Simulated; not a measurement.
# Te2Ni2Lu7, PBE: a self-consistent calculation at fixed positions

Program: an electronic-structure code (development build), plane waves with its own PAW datasets. The cell is strained, with displaced atoms. It was generated, and needn't be a real material.

## Input

Lengths are in Å, energies in eV and positions fractional. Keys for the starting density, mixing and convergence are left out.

```yaml
crystal:
  lattice:
    - [-1.833352, 7.401898, 4.783466]
    - [3.761332, 0.024545, -0.00097]
    - [1.930363, 7.354011, -4.66693]
  atoms:
    - { symbol: Te, position: [0.347039, 0.362886, 0.651477] }
    - { symbol: Ni, position: [0.278046, 0.998482, 0.179378] }
    - { symbol: Ni, position: [0.836489, 0.114781, 0.716264] }
    - { symbol: Te, position: [0.734067, 0.204082, 0.221396] }
    - { symbol: Lu, position: [0.085858, 0.79646, 0.613508] }
    - { symbol: Lu, position: [0.381085, 0.80668, 0.90936] }
    - { symbol: Lu, position: [0.9888, 0.981501, 0.002868] }
    - { symbol: Lu, position: [0.686353, 0.522713, 0.567197] }
    - { symbol: Lu, position: [0.461331, 0.543037, 0.262697] }
    - { symbol: Lu, position: [0.67644, 0.384876, 0.955166] }
    - { symbol: Lu, position: [0.038711, 0.375759, 0.329198] }
kpoints:
  mp_grid: { grid: [3, 5, 3], shift: [0.5, 0.0, 0.0] }
magnetization:
  spin_polarized: false
scf:
  occupations: { method: fermi_dirac }
  lower_state_search: "off"
hamiltonian:
  pseudopotentials: { kind: paw }
  xc: pbe
basis:
  ecutwfc: 420
```

## Result

- Free energy: -128771.2571 eV per cell, -11706.4779 eV per atom (its zero depends on the PAW datasets)
- Energy extrapolated to zero smearing: -128771.1072 eV per cell
- Valence electrons: 243
- k-points at the start of the run: 23
- Spin: not polarised

Electrons near each atom are the smooth valence density's integral over a sphere (radii in Å: Te 1.40, Ni 1.38, Lu 1.40). The spheres may overlap, only waves up to 11 Å⁻¹ are summed, and the values aren't ionic charges.

| Atom | Electrons |
|---|---|
| Te 1 | 14.34 |
| Ni 2 | 17.67 |
| Ni 3 | 17.65 |
| Te 4 | 14.45 |
| Lu 5 | 22.88 |
| Lu 6 | 22.93 |
| Lu 7 | 22.83 |
| Lu 8 | 22.92 |
| Lu 9 | 22.99 |
| Lu 10 | 23.14 |
| Lu 11 | 22.94 |

Long-wave Fourier components of the smooth valence density, as the integral over the cell of the density times exp(-iG·r), in electrons:

| h k l | d, Å | Re | Im |
|---|---|---|---|
| 1 0 0 | 8.014 | 2.75 | 5.30 |
| 0 0 1 | 7.901 | 11.5 | -1.46 |
| 1 0 1 | 7.377 | -30.1 | 5.65 |
| 1 0 -1 | 4.724 | 0.47 | -6.06 |
| 2 0 1 | 4.390 | -7.10 | 5.54 |
| 1 0 2 | 4.335 | 9.98 | 7.82 |
| 2 0 0 | 4.007 | 2.92 | 2.50 |
| 0 0 2 | 3.950 | -7.71 | -20.0 |
| 2 0 2 | 3.688 | -8.62 | -0.88 |
| 0 1 1 | 3.656 | 20.8 | 13.8 |
| 1 -1 0 | 3.633 | 3.57 | -16.6 |
| 1 -1 -1 | 3.495 | -26.7 | -2.06 |
| 0 1 0 | 3.494 | -11.6 | -8.06 |
| 1 1 1 | 3.180 | 10.7 | 0.53 |

This state isn't known to be the ground state. Spin polarisation was switched off, and a magnetic state may lie much lower.
